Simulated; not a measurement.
# H8Cl2N4Zn, r2SCAN: a self-consistent calculation at fixed positions

Program: an electronic-structure code (development build), plane waves with its own PAW datasets. The cell is strained, with displaced atoms. It was generated, and needn't be a real material.

## Input

Lengths are in Å, energies in eV and positions fractional. Keys for the starting density, mixing and convergence are left out.

```yaml
crystal:
  lattice:
    - [4.586961, 3.797868, -0.315447]
    - [4.567, -3.77521, -0.055493]
    - [1.290136, 0.133395, -3.866335]
  atoms:
    - { symbol: H, position: [0.33092, 0.995329, 0.469579] }
    - { symbol: H, position: [0.007251, 0.672918, 0.535962] }
    - { symbol: H, position: [0.669378, 0.998332, 0.550871] }
    - { symbol: H, position: [0.002678, 0.321697, 0.463106] }
    - { symbol: Cl, position: [0.294114, 0.285021, 0.999717] }
    - { symbol: Cl, position: [0.693757, 0.697114, 0.015509] }
    - { symbol: "N", position: [0.249063, 0.849323, 0.629753] }
    - { symbol: "N", position: [0.128769, 0.750707, 0.400358] }
    - { symbol: "N", position: [0.747273, 0.135715, 0.387056] }
    - { symbol: "N", position: [0.860562, 0.244972, 0.604155] }
    - { symbol: H, position: [0.384091, 0.74204, 0.682167] }
    - { symbol: H, position: [0.264763, 0.610585, 0.308544] }
    - { symbol: H, position: [0.631568, 0.257051, 0.302598] }
    - { symbol: H, position: [0.732605, 0.362929, 0.681485] }
    - { symbol: Zn, position: [0.998834, 0.988188, 0.99783] }
kpoints:
  mp_grid: { grid: [3, 3, 5], shift: [0.0, 0.5, 0.5] }
magnetization:
  spin_polarized: false
scf:
  occupations: { method: methfessel_paxton, width: 0.0189 }
  lower_state_search: "off"
hamiltonian:
  pseudopotentials: { kind: paw }
  xc: r2scan
total_charge: 1
basis:
  ecutwfc: 500
```

## Result

- Free energy: -7166.5576 eV per cell, -477.7705 eV per atom (its zero depends on the PAW datasets)
- Energy extrapolated to zero smearing: -7166.5574 eV per cell
- Valence electrons: 53
- k-points at the start of the run: 23
- Spin: not polarised

Electrons near each atom are the smooth valence density's integral over a sphere (radii in Å: H 0.66, Cl 1.28, N 1.02, Zn 1.40). The spheres may overlap, only waves up to 11 Å⁻¹ are summed, and the values aren't ionic charges.

| Atom | Electrons |
|---|---|
| H 1 | 0.88 |
| H 2 | 1.23 |
| H 3 | 0.96 |
| H 4 | 1.01 |
| Cl 5 | 6.14 |
| Cl 6 | 6.14 |
| N 7 | 5.29 |
| N 8 | 5.32 |
| N 9 | 5.34 |
| N 10 | 5.37 |
| H 11 | 1.03 |
| H 12 | 0.82 |
| H 13 | 1.02 |
| H 14 | 1.07 |
| Zn 15 | 11.44 |

Long-wave Fourier components of the smooth valence density, as its integral over the cell times exp(-iG·r), in electrons:

| h k l | d, Å | Re | Im |
|---|---|---|---|
| 0 1 0 | 5.720 | 12.7 | 0.79 |
| 1 0 0 | 5.617 | 12.3 | 0.14 |
| 1 1 0 | 4.282 | 14.7 | 0.71 |
| 0 0 1 | 3.804 | 3.32 | 0.11 |
| 1 -1 0 | 3.780 | 3.73 | -0.54 |
| 1 0 1 | 3.670 | 3.81 | -0.19 |
| 1 1 1 | 3.534 | 0.52 | 0.48 |
| 0 1 1 | 3.479 | 3.28 | 0.93 |
| 0 1 -1 | 2.927 | 2.94 | 0.12 |
| 0 2 0 | 2.860 | -5.97 | 0.28 |
| 2 0 0 | 2.809 | -4.62 | -0.54 |
| 1 0 -1 | 2.803 | 1.26 | -0.47 |
| 1 -1 1 | 2.778 | 22.9 | -1.46 |
| 1 2 0 | 2.687 | 12.9 | 2.06 |

This state isn't known to be the ground state.
